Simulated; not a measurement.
# Ni2N4, PBE +U: a self-consistent calculation at fixed positions

Program: an electronic-structure code (development build), plane waves with its own PAW datasets. The cell is a known structure type with other elements put in, at an estimated volume. It was generated, and needn't be a real material.

## Input

Lengths are in Å, energies in eV and positions fractional. Keys for the starting density, mixing and convergence are left out.

```yaml
crystal:
  lattice:
    - [0.0, 3.74364549, 0.0]
    - [3.74364549, 0.0, 0.0]
    - [1.87182225, 1.87182225, -4.64861734]
  atoms:
    - { symbol: Ni, position: [0.125, 0.875, 0.25], spin: 2, spin_axis: [0.34991, 0.34991, -0.86898] }
    - { symbol: Ni, position: [0.875, 0.125, 0.75], spin: -2, spin_axis: [0.34991, 0.34991, -0.86898] }
    - { symbol: "N", position: [0.9118, 0.6618, 0.6764] }
    - { symbol: "N", position: [0.6618, 0.9118, 0.1764] }
    - { symbol: "N", position: [0.0882, 0.3382, 0.3236] }
    - { symbol: "N", position: [0.3382, 0.0882, 0.8236] }
kpoints:
  mp_grid: { grid: [5, 5, 4], shift: [0.5, 0.5, 0.0] }
magnetization:
  noncollinear: true
  spin_orbit: false
scf:
  occupations: { method: fermi_dirac, width: 0.0145 }
hamiltonian:
  pseudopotentials: { kind: paw }
  xc: pbe
  hubbard:
    projectors: all-electron-ortho-atomic
    sites: [{ species: Ni, l: d, u_eff: 5.19 }]
basis:
  ecutwfc: 420
```

## Result

- Free energy: -13200.0626 eV per cell, -2200.0104 eV per atom (its zero depends on the PAW datasets)
- Energy extrapolated to zero smearing: -13200.0623 eV per cell
- Valence electrons: 56
- k-points at the start of the run: 100 (the crystal's symmetry wasn't imposed)
- Spin: spinor wavefunctions
- Total spin moment of the cell: about (0.0, 0.0, 0.0) μB

Electrons near each atom are the smooth valence density's integral over a sphere (radii in Å: Ni 1.38, N 1.02). The spheres may overlap, only waves up to 11 Å⁻¹ are summed, and the values aren't ionic charges. The spin moments are the program's own, under a smooth weight round each atom that overlaps its neighbours', so an atom can show some of a neighbour's spin and they needn't add up to the total.

| Atom | Electrons | Spin moment (x, y, z), μB |
|---|---|---|
| Ni 1 | 18.87 | -0.10, -0.10, 0.26 |
| Ni 2 | 18.87 | -0.10, -0.10, 0.26 |
| N 3 | 4.57 | -0.21, -0.21, 0.52 |
| N 4 | 4.57 | 0.30, 0.30, -0.74 |
| N 5 | 4.57 | -0.21, -0.21, 0.52 |
| N 6 | 4.57 | 0.30, 0.30, -0.74 |

Eigenvalues of the Hubbard occupation matrices (spin and orbital together):

- Ni 1 3d: 0.50 0.58 0.71 0.76 0.96 0.96 0.96 0.97 0.97 0.98
- Ni 2 3d: 0.50 0.58 0.71 0.76 0.96 0.96 0.96 0.97 0.97 0.98

Long-wave Fourier components of the smooth valence density, as its integral over the cell times exp(-iG·r), in electrons:

| h k l | d, Å | Re | Im |
|---|---|---|---|
| 0 1 0 | 3.473 | 22.6 | 0.00 |
| 1 0 0 | 3.473 | 22.7 | 0.00 |
| 0 1 1 | 3.473 | 22.6 | 0.00 |
| 1 0 1 | 3.473 | -22.7 | 0.00 |
| 0 1 -1 | 2.387 | -12.2 | 0.00 |
| 1 0 -1 | 2.387 | 12.2 | 0.00 |
| 0 1 2 | 2.387 | -12.2 | 0.00 |
| 1 0 2 | 2.387 | -12.2 | 0.00 |
| 0 0 2 | 2.324 | -29.2 | 0.00 |
| 1 1 0 | 2.300 | 14.4 | 0.00 |
| 1 -1 1 | 2.300 | -14.4 | 0.00 |
| 1 -1 -1 | 2.300 | 14.4 | 0.00 |
| 1 1 2 | 2.300 | -14.4 | 0.00 |
| 0 2 1 | 1.872 | 26.7 | 0.00 |

This state isn't known to be the ground state.
